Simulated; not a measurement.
# Ge2Zn2Na4, PBE: a self-consistent calculation at fixed positions

Program: an electronic-structure code (development build), plane waves with its own PAW datasets. The cell matches entry 2212047 of the Crystallography Open Database, at 0.994 times its volume per atom.

## Input

Lengths are in Å, energies in eV and positions fractional. Keys for the starting density, mixing and convergence are left out.

```yaml
crystal:
  lattice:
    - [4.587515, 3.702971, 0.0]
    - [4.587515, -3.702971, 0.0]
    - [0.0, 0.0, -5.489927]
  atoms:
    - { symbol: Ge, position: [0.76858, 0.23142, 0.75] }
    - { symbol: Ge, position: [0.23142, 0.76858, 0.25] }
    - { symbol: Zn, position: [0.5, 0.5, 0.0] }
    - { symbol: Zn, position: [0.5, 0.5, 0.5] }
    - { symbol: Na, position: [0.31534, 0.03424, 0.75] }
    - { symbol: Na, position: [0.68466, 0.96576, 0.25] }
    - { symbol: Na, position: [0.03424, 0.31534, 0.25] }
    - { symbol: Na, position: [0.96576, 0.68466, 0.75] }
kpoints:
  mp_grid: { grid: [3, 3, 4], shift: [0.5, 0.5, 0.0] }
magnetization:
  spin_polarized: false
scf:
  occupations: { method: fermi_dirac }
  lower_state_search: "off"
hamiltonian:
  pseudopotentials: { kind: paw }
  xc: pbe
basis:
  ecutwfc: 420
```

## Result

- Free energy: -21174.9127 eV per cell, -2646.8641 eV per atom (its zero depends on the PAW datasets)
- Energy extrapolated to zero smearing: -21174.8981 eV per cell
- Valence electrons: 88
- k-points at the start of the run: 12
- Spin: not polarised

Electrons near each atom are the smooth valence density's integral over a sphere (radii in Å: Ge 1.40, Zn 1.40, Na 1.40). The spheres may overlap, only waves up to 11 Å⁻¹ are summed, and the values aren't ionic charges.

| Atom | Electrons |
|---|---|
| Ge 1 | 12.93 |
| Ge 2 | 12.93 |
| Zn 3 | 11.28 |
| Zn 4 | 11.28 |
| Na 5 | 8.25 |
| Na 6 | 8.25 |
| Na 7 | 8.25 |
| Na 8 | 8.25 |

Long-wave Fourier components of the smooth valence density, as its integral over the cell times exp(-iG·r), in electrons:

| h k l | d, Å | Re | Im |
|---|---|---|---|
| 0 1 0 | 5.763 | -9.21 | 0.00 |
| 1 0 0 | 5.763 | -9.21 | 0.00 |
| 1 1 0 | 4.588 | 25.9 | 0.00 |
| 0 1 1 | 3.975 | 11.9 | 0.00 |
| 0 1 -1 | 3.975 | -11.9 | 0.00 |
| 1 0 1 | 3.975 | -11.9 | 0.00 |
| 1 0 -1 | 3.975 | 11.9 | 0.00 |
| 1 -1 0 | 3.703 | -8.17 | 0.00 |
| 1 -1 1 | 3.070 | 21.8 | 0.00 |
| 1 -1 -1 | 3.070 | -21.8 | 0.00 |
| 0 2 0 | 2.881 | 1.13 | 0.00 |
| 2 0 0 | 2.881 | 1.13 | 0.00 |
| 1 2 0 | 2.827 | -30.3 | 0.00 |
| 2 1 0 | 2.827 | -30.3 | 0.00 |

This state isn't known to be the ground state.
